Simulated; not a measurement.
# Cu2Hg4H4, a composed functional: a self-consistent calculation at fixed positions

Program: an electronic-structure code (development build), plane waves with its own PAW datasets. The cell is a known structure type with other elements put in, at an estimated volume. It was generated, and needn't be a real material.

## Input

Lengths are in Å, energies in eV and positions fractional. Keys for the starting density, mixing and convergence are left out.

```yaml
crystal:
  lattice:
    - [3.683565, 0.0, 0.0]
    - [1.841783, -6.620068, 0.0]
    - [0.0, 0.0, -6.569947]
  atoms:
    - { symbol: Cu, position: [0.182, 0.636, 0.75] }
    - { symbol: Cu, position: [0.818, 0.364, 0.25] }
    - { symbol: Hg, position: [0.5583, 0.8834, 0.7466] }
    - { symbol: Hg, position: [0.4417, 0.1166, 0.2466] }
    - { symbol: Hg, position: [0.7994, 0.4012, 0.8033] }
    - { symbol: Hg, position: [0.2006, 0.5988, 0.3033] }
    - { symbol: H, position: [0.5058, 0.9884, 0.5882] }
    - { symbol: H, position: [0.4942, 0.0116, 0.0882] }
    - { symbol: H, position: [0.9001, 0.1998, 0.8086] }
    - { symbol: H, position: [0.0999, 0.8002, 0.3086] }
kpoints:
  mp_grid: { grid: [5, 3, 3], shift: [0.5, 0.0, 0.0] }
magnetization:
  spin_polarized: false
scf:
  occupations: { method: fermi_dirac }
  lower_state_search: "off"
hamiltonian:
  pseudopotentials: { kind: paw }
  xc: { exchange: r2scan, correlation: pbe }
basis:
  ecutwfc: 500
```

## Result

- Free energy: -68615.4236 eV per cell, -6861.5424 eV per atom (its zero depends on the PAW datasets)
- Energy extrapolated to zero smearing: -68615.3949 eV per cell
- Valence electrons: 122
- k-points at the start of the run: 16
- Spin: not polarised

Electrons near each atom are the smooth valence density's integral over a sphere (radii in Å: Cu 1.40, Hg 1.40, H 0.66). The spheres may overlap, only waves up to 11 Å⁻¹ are summed, and the values aren't ionic charges.

| Atom | Electrons |
|---|---|
| Cu 1 | 18.76 |
| Cu 2 | 18.76 |
| Hg 3 | 19.07 |
| Hg 4 | 19.07 |
| Hg 5 | 19.01 |
| Hg 6 | 19.01 |
| H 7 | 1.18 |
| H 8 | 1.18 |
| H 9 | 1.00 |
| H 10 | 1.00 |

Long-wave Fourier components of the smooth valence density, as its integral over the cell times exp(-iG·r), in electrons:

| h k l | d, Å | Re | Im |
|---|---|---|---|
| 0 1 0 | 6.620 | -23.6 | 0.00 |
| 0 1 1 | 4.663 | -27.7 | -7.32 |
| 0 1 -1 | 4.663 | 27.7 | -7.32 |
| 1 0 0 | 3.549 | -5.03 | 0.00 |
| 1 1 0 | 3.549 | -5.04 | 0.00 |
| 0 2 0 | 3.310 | 7.50 | 0.00 |
| 0 0 2 | 3.285 | -78.4 | 15.0 |
| 1 0 1 | 3.122 | -6.15 | 8.09 |
| 1 0 -1 | 3.122 | 6.15 | 8.09 |
| 1 1 1 | 3.122 | 6.14 | -8.08 |
| 1 1 -1 | 3.122 | -6.14 | -8.08 |
| 0 2 1 | 2.956 | -17.0 | 6.56 |
| 0 2 -1 | 2.956 | 17.0 | 6.56 |
| 0 1 2 | 2.943 | 16.7 | -14.2 |

This state isn't known to be the ground state.
